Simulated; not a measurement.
# Si4Ga12, a composed functional: a self-consistent calculation at fixed positions

Program: an electronic-structure code (development build), plane waves with its own PAW datasets. The cell is a known structure type with other elements put in, then strained and with its atoms displaced. It was generated, and needn't be a real material.

## Input

Lengths are in Å, energies in eV and positions fractional. Keys for the starting density, mixing and convergence are left out.

```yaml
crystal:
  lattice:
    - [3.132666, 5.075894, 0.083314]
    - [-2.892942, 4.937489, 0.197902]
    - [-3.146155, 1.845247, 9.093462]
  atoms:
    - { symbol: Si, position: [0.096177, 0.765447, 0.383926] }
    - { symbol: Si, position: [0.863088, 0.258909, 0.587129] }
    - { symbol: Si, position: [0.239615, 0.423366, 0.848657] }
    - { symbol: Si, position: [0.737203, 0.57284, 0.132823] }
    - { symbol: Ga, position: [0.607586, 0.782574, 0.402302] }
    - { symbol: Ga, position: [0.605993, 0.255129, 0.384067] }
    - { symbol: Ga, position: [0.161412, 0.259657, 0.331365] }
    - { symbol: Ga, position: [0.4728, 0.183393, 0.632268] }
    - { symbol: Ga, position: [0.833359, 0.801875, 0.63932] }
    - { symbol: Ga, position: [0.403305, 0.763149, 0.642765] }
    - { symbol: Ga, position: [0.828047, 0.385013, 0.861409] }
    - { symbol: Ga, position: [0.785868, 0.932126, 0.89821] }
    - { symbol: Ga, position: [0.320118, 0.885981, 0.883811] }
    - { symbol: Ga, position: [0.183173, 0.616005, 0.13297] }
    - { symbol: Ga, position: [0.716351, 0.04394, 0.133988] }
    - { symbol: Ga, position: [0.18566, 0.112448, 0.091995] }
kpoints:
  mp_grid: { grid: [4, 4, 2], shift: [0.0, 0.0, 0.5] }
magnetization:
  spin_polarized: false
scf:
  occupations: { method: fermi_dirac, width: 0.1202 }
  lower_state_search: "off"
hamiltonian:
  pseudopotentials: { kind: paw }
  xc:
    exchange: { pbe: { weight: 1.0, kappa: 1.001, mu: 0.2683 } }
    correlation: pbe
basis:
  ecutwfc: 420
```

## Result

- Free energy: -48267.2618 eV per cell, -3016.7039 eV per atom (its zero depends on the PAW datasets)
- Energy extrapolated to zero smearing: -48267.1080 eV per cell
- Valence electrons: 172
- k-points at the start of the run: 16
- Spin: not polarised

Electrons near each atom are the smooth valence density's integral over a sphere (radii in Å: Si 1.40, Ga 1.40). The spheres may overlap, only waves up to 11 Å⁻¹ are summed, and the values aren't ionic charges.

| Atom | Electrons |
|---|---|
| Si 1 | 3.01 |
| Si 2 | 3.28 |
| Si 3 | 3.21 |
| Si 4 | 3.18 |
| Ga 5 | 12.12 |
| Ga 6 | 12.19 |
| Ga 7 | 12.19 |
| Ga 8 | 12.34 |
| Ga 9 | 12.42 |
| Ga 10 | 12.09 |
| Ga 11 | 12.16 |
| Ga 12 | 12.15 |
| Ga 13 | 11.98 |
| Ga 14 | 12.16 |
| Ga 15 | 12.02 |
| Ga 16 | 12.10 |

Long-wave Fourier components of the smooth valence density, as its integral over the cell times exp(-iG·r), in electrons:

| h k l | d, Å | Re | Im |
|---|---|---|---|
| 0 0 1 | 8.973 | 3.41 | 1.83 |
| 1 0 0 | 5.165 | -12.9 | 7.45 |
| 0 1 1 | 5.018 | -10.4 | 4.43 |
| 1 0 -1 | 4.915 | 35.2 | -0.88 |
| 1 1 0 | 4.864 | -13.8 | 4.53 |
| 1 1 1 | 4.774 | 19.0 | -0.60 |
| 0 1 0 | 4.632 | 26.5 | 1.70 |
| 0 0 2 | 4.487 | -1.22 | -1.36 |
| 0 1 2 | 4.165 | 20.3 | -3.10 |
| 1 0 1 | 4.138 | 12.7 | -14.4 |
| 1 1 -1 | 3.907 | 1.11 | -7.61 |
| 1 0 -2 | 3.776 | 12.0 | 4.58 |
| 1 1 2 | 3.771 | 27.2 | -1.58 |
| 0 1 -1 | 3.573 | 24.7 | -4.71 |

This state isn't known to be the ground state.
